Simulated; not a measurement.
# La, PBE: a self-consistent calculation at fixed positions

Program: an electronic-structure code (development build), plane waves with its own PAW datasets. The cell is a known structure type with other elements put in, at an estimated volume. It was generated, and needn't be a real material.

## Input

Lengths are in Å, energies in eV and positions fractional. Keys for the starting density, mixing and convergence are left out.

```yaml
crystal:
  lattice:
    - [0.0, 2.600769, 2.600769]
    - [2.600769, 0.0, 2.600769]
    - [2.600769, 2.600769, 0.0]
  atoms:
    - { symbol: La, position: [0.0, 0.0, 0.0] }
kpoints:
  mp_grid: { grid: [6, 6, 6], shift: [0.0, 0.0, 0.0] }
magnetization:
  spin_polarized: false
scf:
  occupations: { method: fermi_dirac }
  lower_state_search: "off"
hamiltonian:
  pseudopotentials: { kind: paw }
  xc: pbe
basis:
  ecutwfc: 420
```

## Result

- Free energy: -6250.1183 eV per cell, -6250.1183 eV per atom (its zero depends on the PAW datasets)
- Energy extrapolated to zero smearing: -6250.0898 eV per cell
- Valence electrons: 11
- k-points at the start of the run: 16
- Spin: not polarised

Electrons near each atom are the smooth valence density's integral over a sphere (radii in Å: La 1.40). The spheres may overlap, only waves up to 11 Å⁻¹ are summed, and the values aren't ionic charges.

| Atom | Electrons |
|---|---|
| La 1 | 8.30 |

Long-wave Fourier components of the smooth valence density, as its integral over the cell times exp(-iG·r), in electrons:

| h k l | d, Å | Re | Im |
|---|---|---|---|
| 0 0 1 | 3.003 | 3.95 | 0.00 |
| 0 1 0 | 3.003 | 3.95 | 0.00 |
| 1 0 0 | 3.003 | 3.95 | 0.00 |
| 1 1 1 | 3.003 | 3.95 | 0.00 |
| 0 1 1 | 2.601 | 3.00 | 0.00 |
| 1 0 1 | 2.601 | 3.00 | 0.00 |
| 1 1 0 | 2.601 | 3.00 | 0.00 |
| 1 2 1 | 1.839 | 0.99 | 0.00 |
| 2 1 1 | 1.839 | 0.99 | 0.00 |
| 0 1 -1 | 1.839 | 0.99 | 0.00 |
| 1 0 -1 | 1.839 | 0.99 | 0.00 |
| 1 1 2 | 1.839 | 0.99 | 0.00 |
| 1 -1 0 | 1.839 | 0.99 | 0.00 |
| 0 1 2 | 1.568 | 0.24 | 0.00 |

This state isn't known to be the ground state.
